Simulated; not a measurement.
# Bi2O2Te2, r2SCAN: a self-consistent calculation at fixed positions

Program: an electronic-structure code (development build), plane waves with its own PAW datasets. The cell is a known structure type with other elements put in, at an estimated volume. It was generated, and needn't be a real material.

## Input

Lengths are in Å, energies in eV and positions fractional. Keys for the starting density, mixing and convergence are left out.

```yaml
crystal:
  lattice:
    - [0.0, 5.390892, 0.0]
    - [3.669516, 0.0, 0.0]
    - [1.834758, 2.695446, -6.569799]
  atoms:
    - { symbol: Bi, position: [0.11847, 0.61847, 0.76306] }
    - { symbol: Bi, position: [0.88153, 0.38153, 0.23694] }
    - { symbol: O, position: [0.25672, 0.0, 0.0] }
    - { symbol: O, position: [0.74328, 0.0, 0.0] }
    - { symbol: Te, position: [0.29073, 0.29073, 0.41854] }
    - { symbol: Te, position: [0.70927, 0.70927, 0.58146] }
kpoints:
  mp_grid: { grid: [4, 5, 3], shift: [0.5, 0.0, 0.5] }
magnetization:
  spin_polarized: false
scf:
  occupations: { method: cold, width: 0.1065 }
  lower_state_search: "off"
hamiltonian:
  pseudopotentials: { kind: paw }
  xc: r2scan
basis:
  ecutwfc: 500
```

## Result

- Free energy: -39941.6386 eV per cell, -6656.9398 eV per atom (its zero depends on the PAW datasets)
- Energy extrapolated to zero smearing: -39941.6379 eV per cell
- Valence electrons: 74
- k-points at the start of the run: 30
- Spin: not polarised

Electrons near each atom are the smooth valence density's integral over a sphere (radii in Å: Bi 1.40, O 0.95, Te 1.40). The spheres may overlap, only waves up to 11 Å⁻¹ are summed, and the values aren't ionic charges.

| Atom | Electrons |
|---|---|
| Bi 1 | 12.72 |
| Bi 2 | 12.72 |
| O 3 | 5.36 |
| O 4 | 5.36 |
| Te 5 | 14.20 |
| Te 6 | 14.20 |

Long-wave Fourier components of the smooth valence density, as its integral over the cell times exp(-iG·r), in electrons:

| h k l | d, Å | Re | Im |
|---|---|---|---|
| 0 0 1 | 6.570 | -10.8 | 0.00 |
| 1 0 0 | 4.987 | 9.73 | 0.00 |
| 1 0 1 | 4.987 | 9.73 | 0.00 |
| 0 1 0 | 3.534 | -9.01 | 0.00 |
| 0 1 1 | 3.534 | -9.01 | 0.00 |
| 1 0 2 | 3.399 | 3.00 | 0.00 |
| 1 0 -1 | 3.399 | 3.00 | 0.00 |
| 0 0 2 | 3.285 | 3.15 | 0.00 |
| 1 1 1 | 3.033 | 2.66 | 0.00 |
| 1 -1 0 | 3.033 | 2.66 | 0.00 |
| 0 1 -1 | 2.813 | 29.7 | 0.00 |
| 0 1 2 | 2.813 | 29.7 | 0.00 |
| 1 1 0 | 2.754 | -16.6 | 0.00 |
| 1 1 2 | 2.754 | -16.6 | 0.00 |

This state isn't known to be the ground state.
